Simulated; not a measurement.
# Li16S8, a composed functional: a self-consistent calculation at fixed positions

Program: an electronic-structure code (development build), plane waves with its own PAW datasets. The cell is a slab in vacuum. It was generated, and needn't be a real material.

## Input

Lengths are in Å, energies in eV and positions fractional. Keys for the starting density, mixing and convergence are left out.

```yaml
crystal:
  lattice:
    - [4.580426, 0.0, 0.0]
    - [-0.045132, -7.569716, 0.0]
    - [0.0, 0.0, 27.838097]
  atoms:
    - { symbol: Li, position: [0.092032, 0.015369, 0.025594] }
    - { symbol: Li, position: [0.631119, 0.023343, 0.179249] }
    - { symbol: Li, position: [0.068142, 0.00912, 0.311862] }
    - { symbol: Li, position: [0.588596, 0.006638, 0.455666] }
    - { symbol: Li, position: [0.074409, 0.513076, 0.020245] }
    - { symbol: Li, position: [0.62408, 0.511217, 0.169001] }
    - { symbol: Li, position: [0.108156, 0.465999, 0.309652] }
    - { symbol: Li, position: [0.582747, 0.535701, 0.457401] }
    - { symbol: Li, position: [0.06901, 0.246905, 0.125011] }
    - { symbol: Li, position: [0.611136, 0.272206, 0.264043] }
    - { symbol: Li, position: [0.083383, 0.257465, 0.39182] }
    - { symbol: Li, position: [0.591931, 0.211492, 0.549252] }
    - { symbol: Li, position: [0.539257, 0.749014, 0.068589] }
    - { symbol: Li, position: [0.085116, 0.745953, 0.218162] }
    - { symbol: Li, position: [0.55758, 0.758545, 0.357547] }
    - { symbol: Li, position: [0.082111, 0.739351, 0.496514] }
    - { symbol: S, position: [0.585598, 0.245833, 0.075481] }
    - { symbol: S, position: [0.041352, 0.231873, 0.21564] }
    - { symbol: S, position: [0.53464, 0.257806, 0.35964] }
    - { symbol: S, position: [0.012937, 0.227012, 0.496832] }
    - { symbol: S, position: [0.112157, 0.732062, 0.119987] }
    - { symbol: S, position: [0.558509, 0.734116, 0.268279] }
    - { symbol: S, position: [0.082047, 0.701947, 0.404446] }
    - { symbol: S, position: [0.548491, 0.731387, 0.550292] }
kpoints:
  mp_grid: { grid: [4, 3, 1], shift: [0.0, 0.5, 0.0] }
magnetization:
  spin_polarized: false
scf:
  occupations: { method: fermi_dirac, width: 0.0624 }
  lower_state_search: "off"
hamiltonian:
  pseudopotentials: { kind: paw }
  xc: { exchange: r2scan, correlation: pbesol }
basis:
  ecutwfc: 500
```

## Result

- Free energy: -10577.8758 eV per cell, -440.7448 eV per atom (its zero depends on the PAW datasets)
- Energy extrapolated to zero smearing: -10577.8128 eV per cell
- Valence electrons: 96
- k-points at the start of the run: 7
- Spin: not polarised

Electrons near each atom are the smooth valence density's integral over a sphere (radii in Å: Li 1.40, S 1.32). The spheres may overlap, only waves up to 11 Å⁻¹ are summed, and the values aren't ionic charges.

| Atom | Electrons |
|---|---|
| Li 1 | 2.17 |
| Li 2 | 2.26 |
| Li 3 | 2.19 |
| Li 4 | 2.22 |
| Li 5 | 2.16 |
| Li 6 | 2.20 |
| Li 7 | 2.24 |
| Li 8 | 2.23 |
| Li 9 | 2.49 |
| Li 10 | 2.52 |
| Li 11 | 2.63 |
| Li 12 | 2.33 |
| Li 13 | 2.42 |
| Li 14 | 2.42 |
| Li 15 | 2.51 |
| Li 16 | 2.45 |
| S 17 | 5.16 |
| S 18 | 5.27 |
| S 19 | 5.26 |
| S 20 | 5.17 |
| S 21 | 5.20 |
| S 22 | 5.23 |
| S 23 | 5.23 |
| S 24 | 5.04 |

Long-wave Fourier components of the smooth valence density, as its integral over the cell times exp(-iG·r), in electrons:

| h k l | d, Å | Re | Im |
|---|---|---|---|
| 0 0 1 | 27.838 | -14.4 | -50.5 |
| 0 0 2 | 13.919 | 8.85 | -4.82 |
| 0 0 3 | 9.279 | -8.95 | -8.78 |
| 0 1 0 | 7.570 | -2.05 | -0.32 |
| 0 1 1 | 7.304 | -1.49 | -0.64 |
| 0 1 -1 | 7.304 | 2.75 | -3.73 |
| 0 0 4 | 6.960 | 4.19 | -9.65 |
| 0 1 2 | 6.650 | 0.94 | -0.46 |
| 0 1 -2 | 6.650 | -0.63 | 2.42 |
| 0 1 3 | 5.866 | -3.00 | 0.99 |
| 0 1 -3 | 5.866 | 0.47 | -2.17 |
| 0 0 5 | 5.568 | -4.97 | -0.14 |
| 0 1 4 | 5.123 | 2.50 | -1.48 |
| 0 1 -4 | 5.123 | 1.78 | -0.98 |

This state isn't known to be the ground state.
